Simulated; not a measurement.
# Al4Li9, PBE: a self-consistent calculation at fixed positions

Program: an electronic-structure code (development build), plane waves with its own PAW datasets. The cell is strained, with displaced atoms. It was generated, and needn't be a real material.

## Input

Lengths are in Å, energies in eV and positions fractional. Keys for the starting density, mixing and convergence are left out.

```yaml
crystal:
  lattice:
    - [-0.00244, 4.563563, -0.001078]
    - [9.584889, -2.286904, 0.003255]
    - [1.438823, 0.000483, -5.308531]
  atoms:
    - { symbol: Al, position: [0.886573, 0.716531, 0.214793] }
    - { symbol: Al, position: [0.185487, 0.303595, 0.758171] }
    - { symbol: Al, position: [0.380926, 0.771835, 0.894787] }
    - { symbol: Al, position: [0.645901, 0.235343, 0.026007] }
    - { symbol: Li, position: [0.94841, 0.978839, 0.01971] }
    - { symbol: Li, position: [0.86433, 0.830939, 0.598419] }
    - { symbol: Li, position: [0.021922, 0.151644, 0.37089] }
    - { symbol: Li, position: [0.22931, 0.473366, 0.11992] }
    - { symbol: Li, position: [0.761857, 0.539191, 0.88614] }
    - { symbol: Li, position: [0.272036, 0.607349, 0.54034] }
    - { symbol: Li, position: [0.739977, 0.362257, 0.517375] }
    - { symbol: Li, position: [0.434218, 0.89823, 0.336165] }
    - { symbol: Li, position: [0.53938, 0.069964, 0.683588] }
kpoints:
  mp_grid: { grid: [4, 2, 4], shift: [0.0, 0.5, 0.0] }
magnetization:
  spin_polarized: false
scf:
  occupations: { method: fermi_dirac }
  lower_state_search: "off"
hamiltonian:
  pseudopotentials: { kind: paw }
  xc: pbe
basis:
  ecutwfc: 420
```

## Result

- Free energy: -3993.2866 eV per cell, -307.1759 eV per atom (its zero depends on the PAW datasets)
- Energy extrapolated to zero smearing: -3993.2270 eV per cell
- Valence electrons: 39
- k-points at the start of the run: 16
- Spin: not polarised

Electrons near each atom are the smooth valence density's integral over a sphere (radii in Å: Al 1.40, Li 1.40). The spheres may overlap, only waves up to 11 Å⁻¹ are summed, and the values aren't ionic charges.

| Atom | Electrons |
|---|---|
| Al 1 | 1.92 |
| Al 2 | 1.95 |
| Al 3 | 1.91 |
| Al 4 | 1.92 |
| Li 5 | 2.67 |
| Li 6 | 2.75 |
| Li 7 | 2.60 |
| Li 8 | 2.59 |
| Li 9 | 2.63 |
| Li 10 | 2.66 |
| Li 11 | 2.72 |
| Li 12 | 2.64 |
| Li 13 | 2.63 |

Long-wave Fourier components of the smooth valence density, as its integral over the cell times exp(-iG·r), in electrons:

| h k l | d, Å | Re | Im |
|---|---|---|---|
| 0 1 0 | 9.251 | 0.26 | 0.93 |
| 0 0 1 | 5.309 | -0.95 | 1.18 |
| 0 1 1 | 5.233 | -0.54 | -0.89 |
| 0 2 0 | 4.625 | 1.05 | 1.08 |
| 1 -1 0 | 4.432 | -1.39 | 1.98 |
| 1 0 0 | 4.430 | 1.34 | 1.61 |
| 0 1 -1 | 4.159 | -1.50 | 0.95 |
| 0 2 1 | 4.051 | 3.82 | -0.50 |
| 1 -2 0 | 3.670 | 1.11 | -0.44 |
| 1 1 0 | 3.666 | 0.89 | 1.16 |
| 1 0 1 | 3.512 | -1.66 | -1.85 |
| 1 -1 -1 | 3.511 | 0.15 | -0.32 |
| 1 -1 1 | 3.303 | 5.77 | -1.30 |
| 1 0 -1 | 3.300 | 4.00 | 1.81 |

This state isn't known to be the ground state.
